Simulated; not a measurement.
# YBaFe2O5, a composed functional: a self-consistent calculation at fixed positions

Program: an electronic-structure code (development build), plane waves with its own PAW datasets. The cell is disordered. It was generated, and needn't be a real material.

## Input

Lengths are in Å, energies in eV and positions fractional. Keys for the starting density, mixing and convergence are left out.

```yaml
crystal:
  lattice:
    - [5.021526, -0.515358, 0.046869]
    - [0.061032, 4.587279, -0.8063]
    - [0.586921, 0.8445, 5.327736]
  atoms:
    - { symbol: "Y", position: [0.016505, 0.141163, 0.569917] }
    - { symbol: Ba, position: [0.58354, 0.967619, 0.16958] }
    - { symbol: Fe, position: [0.043279, 0.63678, 0.270011] }
    - { symbol: Fe, position: [0.311914, 0.499568, 0.884205] }
    - { symbol: O, position: [0.176031, 0.070396, 0.961134] }
    - { symbol: O, position: [0.315286, 0.756221, 0.571839] }
    - { symbol: O, position: [0.482185, 0.04831, 0.706908] }
    - { symbol: O, position: [0.504698, 0.371219, 0.509093] }
    - { symbol: O, position: [0.982961, 0.772548, 0.895559] }
kpoints:
  mp_grid: { grid: [4, 4, 4], shift: [0.0, 0.5, 0.0] }
magnetization:
  spin_polarized: false
scf:
  occupations: { method: fermi_dirac }
  lower_state_search: "off"
hamiltonian:
  pseudopotentials: { kind: paw }
  xc: { exchange: b88, correlation: pbe }
basis:
  ecutwfc: 420
```

## Result

- Free energy: -21641.6479 eV per cell, -2404.6275 eV per atom (its zero depends on the PAW datasets)
- Energy extrapolated to zero smearing: -21641.4180 eV per cell
- Valence electrons: 83
- k-points at the start of the run: 32
- Spin: not polarised

Electrons near each atom are the smooth valence density's integral over a sphere (radii in Å: Y 1.40, Ba 1.40, Fe 1.40, O 0.95). The spheres may overlap, only waves up to 11 Å⁻¹ are summed, and the values aren't ionic charges.

| Atom | Electrons |
|---|---|
| Y 1 | 8.88 |
| Ba 2 | 7.54 |
| Fe 3 | 15.47 |
| Fe 4 | 15.56 |
| O 5 | 5.56 |
| O 6 | 5.53 |
| O 7 | 5.47 |
| O 8 | 5.43 |
| O 9 | 5.52 |

Long-wave Fourier components of the smooth valence density, as the integral over the cell of the density times exp(-iG·r), in electrons:

| h k l | d, Å | Re | Im |
|---|---|---|---|
| 0 0 1 | 5.398 | 2.41 | 5.32 |
| 1 0 0 | 5.003 | 5.35 | -23.9 |
| 0 1 0 | 4.639 | -4.76 | 8.54 |
| 1 0 1 | 3.867 | 11.1 | -17.6 |
| 1 -1 0 | 3.562 | -5.21 | 0.66 |
| 0 1 -1 | 3.530 | -12.2 | 1.49 |
| 0 1 1 | 3.508 | 6.30 | 8.22 |
| 1 0 -1 | 3.499 | -8.34 | 4.91 |
| 1 1 0 | 3.262 | 1.83 | 20.5 |
| 1 -1 1 | 3.083 | -2.62 | 15.5 |
| 1 -1 -1 | 2.874 | 14.1 | -8.98 |
| 1 1 1 | 2.870 | -1.38 | 17.4 |
| 1 1 -1 | 2.720 | -8.95 | -0.56 |
| 0 0 2 | 2.699 | -0.02 | 7.50 |

This state isn't known to be the ground state. Spin polarisation was switched off, and a magnetic state may lie much lower.
